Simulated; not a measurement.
# Cr2Cl6, PBEsol: a self-consistent calculation at fixed positions

Program: an electronic-structure code (development build), plane waves with its own PAW datasets. The cell is a known structure type with other elements put in, at an estimated volume. It was generated, and needn't be a real material.

## Input

Lengths are in Å, energies in eV and positions fractional. Keys for the starting density, mixing and convergence are left out.

```yaml
crystal:
  lattice:
    - [3.05576948, 5.29274333, 0.0]
    - [-3.05576948, 5.29274333, 0.0]
    - [-3.05576948, 1.76424409, 5.85122634]
  atoms:
    - { symbol: Cr, position: [0.33333, 0.33334, 0.99999], spin: 3, spin_axis: [1.0, 0.0, 0.0] }
    - { symbol: Cr, position: [0.66667, 0.66666, 1.0e-05], spin: 3, spin_axis: [-0.5, 0.86602, 0.0] }
    - { symbol: Cl, position: [0.436, 0.486, 0.234] }
    - { symbol: Cl, position: [0.078, 0.202, 0.234] }
    - { symbol: Cl, position: [0.72, 0.844, 0.234] }
    - { symbol: Cl, position: [0.564, 0.514, 0.766] }
    - { symbol: Cl, position: [0.922, 0.798, 0.766] }
    - { symbol: Cl, position: [0.28, 0.156, 0.766] }
kpoints:
  mp_grid: { grid: [4, 4, 3], shift: [0.0, 0.5, 0.0] }
magnetization:
  noncollinear: true
  spin_orbit: false
scf:
  occupations: { method: fermi_dirac }
hamiltonian:
  pseudopotentials: { kind: paw }
  xc: pbesol
basis:
  ecutwfc: 420
```

## Result

- Free energy: -13071.8196 eV per cell, -1633.9774 eV per atom (its zero depends on the PAW datasets)
- Energy extrapolated to zero smearing: -13071.8190 eV per cell
- Valence electrons: 70
- k-points at the start of the run: 24
- Spin: spinor wavefunctions
- Total spin moment of the cell: about (3.0, 5.2, 0.0) μB

Electrons near each atom are the smooth valence density's integral over a sphere (radii in Å: Cr 1.40, Cl 1.28). The spheres may overlap, only waves up to 11 Å⁻¹ are summed, and the values aren't ionic charges. The spin moments are the program's own, under a smooth weight round each atom that overlaps its neighbours', so an atom can show some of a neighbour's spin and they needn't add up to the total.

| Atom | Electrons | Spin moment (x, y, z), μB |
|---|---|---|
| Cr 1 | 13.23 | 1.33, 2.29, 0.00 |
| Cr 2 | 13.23 | 1.32, 2.30, 0.00 |
| Cl 3 | 6.19 | 0.01, 0.02, 0.00 |
| Cl 4 | 6.19 | 0.01, 0.02, 0.00 |
| Cl 5 | 6.19 | 0.01, 0.02, 0.00 |
| Cl 6 | 6.19 | 0.01, 0.02, 0.00 |
| Cl 7 | 6.19 | 0.01, 0.02, 0.00 |
| Cl 8 | 6.19 | 0.01, 0.02, 0.00 |

Long-wave Fourier components of the smooth valence density, as its integral over the cell times exp(-iG·r), in electrons:

| h k l | d, Å | Re | Im |
|---|---|---|---|
| 0 0 1 | 5.851 | 28.0 | 0.00 |
| 0 1 1 | 5.067 | -14.2 | 0.00 |
| 1 0 0 | 5.067 | -14.2 | 0.00 |
| 1 1 0 | 5.067 | -14.2 | 0.00 |
| 0 1 0 | 4.532 | -12.7 | 0.00 |
| 1 0 -1 | 4.532 | -12.7 | 0.00 |
| 1 1 1 | 4.532 | -12.7 | 0.00 |
| 1 0 1 | 3.378 | -9.09 | 0.00 |
| 0 1 2 | 3.378 | -9.09 | 0.00 |
| 1 1 -1 | 3.378 | -9.09 | 0.00 |
| 1 -1 -1 | 3.056 | 8.32 | 0.00 |
| 1 2 1 | 3.056 | 8.32 | 0.00 |
| 2 1 0 | 3.056 | 8.32 | 0.00 |
| 0 1 -1 | 2.926 | -7.77 | 0.00 |

This state isn't known to be the ground state.
